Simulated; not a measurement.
# MnAs2O6, r2SCAN: a self-consistent calculation at fixed positions

Program: an electronic-structure code (development build), plane waves with its own PAW datasets. The cell is a known structure type with other elements put in, then strained and with its atoms displaced. It was generated, and needn't be a real material.

## Input

Lengths are in Å, energies in eV and positions fractional. Keys for the starting density, mixing and convergence are left out.

```yaml
crystal:
  lattice:
    - [4.95594, 0.012517, -0.001949]
    - [-2.467125, 4.280714, -0.009168]
    - [-0.001746, -0.010489, 4.478532]
  atoms:
    - { symbol: Mn, position: [0.003641, 0.012984, 0.001429], spin: 4.5 }
    - { symbol: As, position: [0.318565, 0.65928, 0.478248] }
    - { symbol: As, position: [0.66106, 0.325583, 0.489955] }
    - { symbol: O, position: [0.348636, 0.005486, 0.277819] }
    - { symbol: O, position: [0.969666, 0.332849, 0.268569] }
    - { symbol: O, position: [0.63631, 0.648339, 0.246121] }
    - { symbol: O, position: [0.990425, 0.643885, 0.756273] }
    - { symbol: O, position: [0.655546, 0.993427, 0.719387] }
    - { symbol: O, position: [0.346497, 0.334207, 0.742216] }
kpoints:
  mp_grid: { grid: [4, 4, 4], shift: [0.5, 0.5, 0.5] }
magnetization:
  spin_polarized: true
scf:
  occupations: { method: fermi_dirac, width: 0.0729 }
hamiltonian:
  pseudopotentials: { kind: paw }
  xc: r2scan
basis:
  ecutwfc: 500
```

## Result

- Free energy: -17040.9288 eV per cell, -1893.4365 eV per atom (its zero depends on the PAW datasets)
- Energy extrapolated to zero smearing: -17040.9224 eV per cell
- Valence electrons: 81
- k-points at the start of the run: 32
- Spin: collinear
- Total spin moment of the cell: about 5.0 μB

Electrons near each atom are the smooth valence density's integral over a sphere (radii in Å: Mn 1.40, As 1.40, O 0.95). The spheres may overlap, only waves up to 11 Å⁻¹ are summed, and the values aren't ionic charges. The spin moments are the program's own, from other spheres that don't overlap.

| Atom | Electrons | Spin moment, μB |
|---|---|---|
| Mn 1 | 14.37 | 3.94 |
| As 2 | 14.96 | 0.04 |
| As 3 | 15.39 | 0.03 |
| O 4 | 5.81 | 0.04 |
| O 5 | 5.80 | 0.04 |
| O 6 | 5.70 | 0.05 |
| O 7 | 5.66 | 0.06 |
| O 8 | 5.72 | 0.04 |
| O 9 | 5.69 | 0.05 |

Long-wave Fourier components of the smooth valence density, as its integral over the cell times exp(-iG·r), in electrons:

| h k l | d, Å | Re | Im |
|---|---|---|---|
| 0 0 1 | 4.479 | -13.8 | -2.32 |
| 1 0 0 | 4.300 | -1.03 | 0.07 |
| 0 1 0 | 4.287 | -0.71 | -2.23 |
| 1 -1 0 | 4.281 | -1.78 | 0.26 |
| 1 0 -1 | 3.107 | 20.7 | -0.99 |
| 0 1 -1 | 3.104 | 18.5 | -0.22 |
| 1 -1 1 | 3.097 | 22.7 | 1.67 |
| 1 0 1 | 3.097 | 20.1 | 1.78 |
| 1 -1 -1 | 3.092 | 20.9 | -1.19 |
| 0 1 1 | 3.090 | 19.0 | 1.29 |
| 1 1 0 | 2.481 | 15.2 | -0.08 |
| 2 -1 0 | 2.478 | 13.0 | 0.63 |
| 1 -2 0 | 2.470 | 16.1 | 1.04 |
| 0 0 2 | 2.239 | 3.90 | 3.43 |

This state isn't known to be the ground state.
